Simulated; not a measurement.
# Au7Sn2Rb4, r2SCAN: a self-consistent calculation at fixed positions

Program: an electronic-structure code (development build), plane waves with its own PAW datasets. The cell is a known structure type with other elements put in, at an estimated volume. It was generated, and needn't be a real material.

## Input

Lengths are in Å, energies in eV and positions fractional. Keys for the starting density, mixing and convergence are left out.

```yaml
crystal:
  lattice:
    - [6.808317, 0.0, 0.0]
    - [-3.404158, 5.896178, 0.0]
    - [-3.404158, 1.965389, 9.693525]
  atoms:
    - { symbol: Au, position: [0.78747, 0.21253, 0.77031] }
    - { symbol: Au, position: [0.78747, 0.80463, 0.77031] }
    - { symbol: Au, position: [0.19537, 0.21253, 0.77031] }
    - { symbol: Au, position: [0.21253, 0.78747, 0.22969] }
    - { symbol: Au, position: [0.80463, 0.78747, 0.22969] }
    - { symbol: Au, position: [0.21253, 0.19537, 0.22969] }
    - { symbol: Au, position: [0.0, 0.0, 0.0] }
    - { symbol: Sn, position: [0.45008, 0.54992, 0.35024] }
    - { symbol: Sn, position: [0.54992, 0.45008, 0.64976] }
    - { symbol: Rb, position: [0.18684, 0.81316, 0.56052] }
    - { symbol: Rb, position: [0.81316, 0.18684, 0.43948] }
    - { symbol: Rb, position: [0.31482, 0.68518, 0.94446] }
    - { symbol: Rb, position: [0.68518, 0.31482, 0.05554] }
kpoints:
  mp_grid: { grid: [3, 3, 2], shift: [0.5, 0.5, 0.5] }
magnetization:
  spin_polarized: false
scf:
  occupations: { method: cold, width: 0.0118 }
  lower_state_search: "off"
hamiltonian:
  pseudopotentials: { kind: paw }
  xc: r2scan
basis:
  ecutwfc: 500
```

## Result

- Free energy: -117338.7917 eV per cell, -9026.0609 eV per atom (its zero depends on the PAW datasets)
- Energy extrapolated to zero smearing: -117338.7914 eV per cell
- Valence electrons: 197
- k-points at the start of the run: 6
- Spin: not polarised

Electrons near each atom are the smooth valence density's integral over a sphere (radii in Å: Au 1.40, Sn 1.40, Rb 1.40). The spheres may overlap, only waves up to 11 Å⁻¹ are summed, and the values aren't ionic charges.

| Atom | Electrons |
|---|---|
| Au 1 | 17.92 |
| Au 2 | 17.92 |
| Au 3 | 17.92 |
| Au 4 | 17.92 |
| Au 5 | 17.92 |
| Au 6 | 17.92 |
| Au 7 | 17.92 |
| Sn 8 | 12.40 |
| Sn 9 | 12.40 |
| Rb 10 | 7.45 |
| Rb 11 | 7.45 |
| Rb 12 | 7.46 |
| Rb 13 | 7.46 |

Long-wave Fourier components of the smooth valence density, as its integral over the cell times exp(-iG·r), in electrons:

| h k l | d, Å | Re | Im |
|---|---|---|---|
| 0 0 1 | 9.694 | 16.6 | 0.00 |
| 0 1 0 | 5.779 | 20.5 | 0.00 |
| 1 0 0 | 5.779 | 20.5 | 0.00 |
| 1 -1 -1 | 5.779 | 20.4 | 0.00 |
| 1 0 -1 | 5.464 | 52.2 | 0.00 |
| 1 -1 0 | 5.464 | 52.3 | 0.00 |
| 0 1 1 | 5.464 | 52.2 | 0.00 |
| 0 0 2 | 4.847 | -63.4 | 0.00 |
| 0 1 -1 | 4.579 | -6.32 | 0.00 |
| 1 -1 -2 | 4.579 | -6.33 | 0.00 |
| 1 0 1 | 4.579 | -6.32 | 0.00 |
| 0 1 2 | 4.141 | -0.47 | 0.00 |
| 1 0 -2 | 4.141 | -0.47 | 0.00 |
| 1 -1 1 | 4.141 | -0.48 | 0.00 |

This state isn't known to be the ground state.
